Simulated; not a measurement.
# V2F6, a composed functional +U: a self-consistent calculation at fixed positions

Program: an electronic-structure code (development build), plane waves with its own PAW datasets. The cell matches entry 1000468 of the Crystallography Open Database, at 0.966 times its volume per atom.

## Input

Lengths are in Å, energies in eV and positions fractional. Keys for the starting density, mixing and convergence are left out.

```yaml
crystal:
  lattice:
    - [2.55390521, 1.4744948, 4.42716108]
    - [-2.55390521, 1.4744948, 4.42716108]
    - [0.0, -2.94899949, 4.42716108]
  atoms:
    - { symbol: V, position: [0.0, 0.0, 0.0] }
    - { symbol: V, position: [0.5, 0.5, 0.5] }
    - { symbol: F, position: [0.6501, 0.8499, 0.25] }
    - { symbol: F, position: [0.25, 0.6501, 0.8499] }
    - { symbol: F, position: [0.8499, 0.25, 0.6501] }
    - { symbol: F, position: [0.3499, 0.1501, 0.75] }
    - { symbol: F, position: [0.75, 0.3499, 0.1501] }
    - { symbol: F, position: [0.1501, 0.75, 0.3499] }
kpoints:
  mp_grid: { grid: [4, 4, 4], shift: [0.0, 0.0, 0.0] }
magnetization:
  spin_polarized: false
scf:
  occupations: { method: methfessel_paxton, width: 0.2176 }
  lower_state_search: "off"
hamiltonian:
  pseudopotentials: { kind: paw }
  xc: { exchange: { rpbe: 0.45, rpw86: 0.55 }, correlation: pbe }
  hubbard: { projectors: atomic, sites: [{ species: V, l: d, u_eff: 5.53 }] }
basis:
  ecutwfc: 420
```

## Result

- Free energy: -10724.5087 eV per cell, -1340.5636 eV per atom (its zero depends on the PAW datasets)
- Energy extrapolated to zero smearing: -10724.5042 eV per cell
- Valence electrons: 68
- k-points at the start of the run: 13
- Spin: not polarised

Electrons near each atom are the smooth valence density's integral over a sphere (radii in Å: V 1.40, F 0.96). The spheres may overlap, only waves up to 11 Å⁻¹ are summed, and the values aren't ionic charges.

| Atom | Electrons |
|---|---|
| V 1 | 13.11 |
| V 2 | 13.11 |
| F 3 | 6.78 |
| F 4 | 6.78 |
| F 5 | 6.78 |
| F 6 | 6.78 |
| F 7 | 6.78 |
| F 8 | 6.78 |

Eigenvalues of the Hubbard occupation matrices (for one spin):

- V 1 3d: 0.14 0.30 0.30 0.63 0.63
- V 2 3d: 0.14 0.30 0.30 0.63 0.63

Long-wave Fourier components of the smooth valence density, as its integral over the cell times exp(-iG·r), in electrons:

| h k l | d, Å | Re | Im |
|---|---|---|---|
| 0 1 1 | 3.682 | 25.8 | 0.00 |
| 1 1 0 | 3.682 | 25.8 | 0.00 |
| 1 0 1 | 3.682 | 25.8 | 0.00 |
| 1 2 1 | 2.655 | 8.77 | 0.00 |
| 1 1 2 | 2.655 | 8.77 | 0.00 |
| 2 1 1 | 2.655 | 8.77 | 0.00 |
| 0 1 -1 | 2.554 | 1.45 | 0.00 |
| 1 0 -1 | 2.554 | 1.45 | 0.00 |
| 1 -1 0 | 2.554 | 1.45 | 0.00 |
| 2 2 2 | 2.214 | -13.6 | 0.00 |
| 0 1 2 | 2.212 | -18.7 | 0.00 |
| 0 2 1 | 2.212 | 18.7 | 0.00 |
| 1 2 0 | 2.212 | -18.7 | 0.00 |
| 1 0 2 | 2.212 | 18.7 | 0.00 |

A later search on this cell and these settings reached a state 210 meV per atom lower, so the state above isn't the ground state.
